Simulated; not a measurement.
# CsS2, r2SCAN: a self-consistent calculation at fixed positions

Program: an electronic-structure code (development build), plane waves with its own PAW datasets. The cell is a crystal's, with a point defect. It was generated, and needn't be a real material.

## Input

Lengths are in Å, energies in eV and positions fractional. Keys for the starting density, mixing and convergence are left out.

```yaml
crystal:
  lattice:
    - [1.904372, 3.391921, 0.114408]
    - [-1.87277, 3.373676, 0.078517]
    - [0.060236, -2.03556, 7.573599]
  atoms:
    - { symbol: Cs, position: [0.022208, 0.959884, 0.990436] }
    - { symbol: S, position: [0.212035, 0.268962, 0.677712] }
    - { symbol: S, position: [0.776552, 0.774533, 0.311548] }
kpoints:
  mp_grid: { grid: [6, 6, 3], shift: [0.5, 0.5, 0.5] }
magnetization:
  spin_polarized: false
scf:
  occupations: { method: fermi_dirac }
  lower_state_search: "off"
hamiltonian:
  pseudopotentials: { kind: paw }
  xc: r2scan
basis:
  ecutwfc: 500
```

## Result

- Free energy: -7495.0790 eV per cell, -2498.3597 eV per atom (its zero depends on the PAW datasets)
- Energy extrapolated to zero smearing: -7494.9620 eV per cell
- Valence electrons: 21
- k-points at the start of the run: 54
- Spin: not polarised

Electrons near each atom are the smooth valence density's integral over a sphere (radii in Å: Cs 1.40, S 1.32). The spheres may overlap, only waves up to 11 Å⁻¹ are summed, and the values aren't ionic charges.

| Atom | Electrons |
|---|---|
| Cs 1 | 6.73 |
| S 2 | 4.87 |
| S 3 | 4.85 |

Long-wave Fourier components of the smooth valence density, as its integral over the cell times exp(-iG·r), in electrons:

| h k l | d, Å | Re | Im |
|---|---|---|---|
| 0 0 1 | 7.628 | 2.89 | 0.29 |
| 0 0 2 | 3.814 | -0.50 | 0.19 |
| 1 1 -1 | 3.315 | 4.70 | 0.03 |
| 1 0 0 | 3.295 | 4.68 | -0.45 |
| 1 1 0 | 3.292 | -2.14 | 0.96 |
| 0 1 0 | 3.256 | 3.43 | 0.84 |
| 0 1 -1 | 3.147 | -1.79 | 1.48 |
| 1 0 -1 | 3.142 | -2.14 | -0.65 |
| 1 0 1 | 2.921 | 6.75 | 0.05 |
| 0 1 1 | 2.863 | 6.78 | 0.39 |
| 1 1 -2 | 2.839 | 6.38 | -0.65 |
| 1 1 1 | 2.795 | 4.97 | 0.25 |
| 0 1 -2 | 2.654 | 4.92 | -0.28 |
| 1 0 -2 | 2.627 | 4.25 | -0.61 |

This state isn't known to be the ground state.
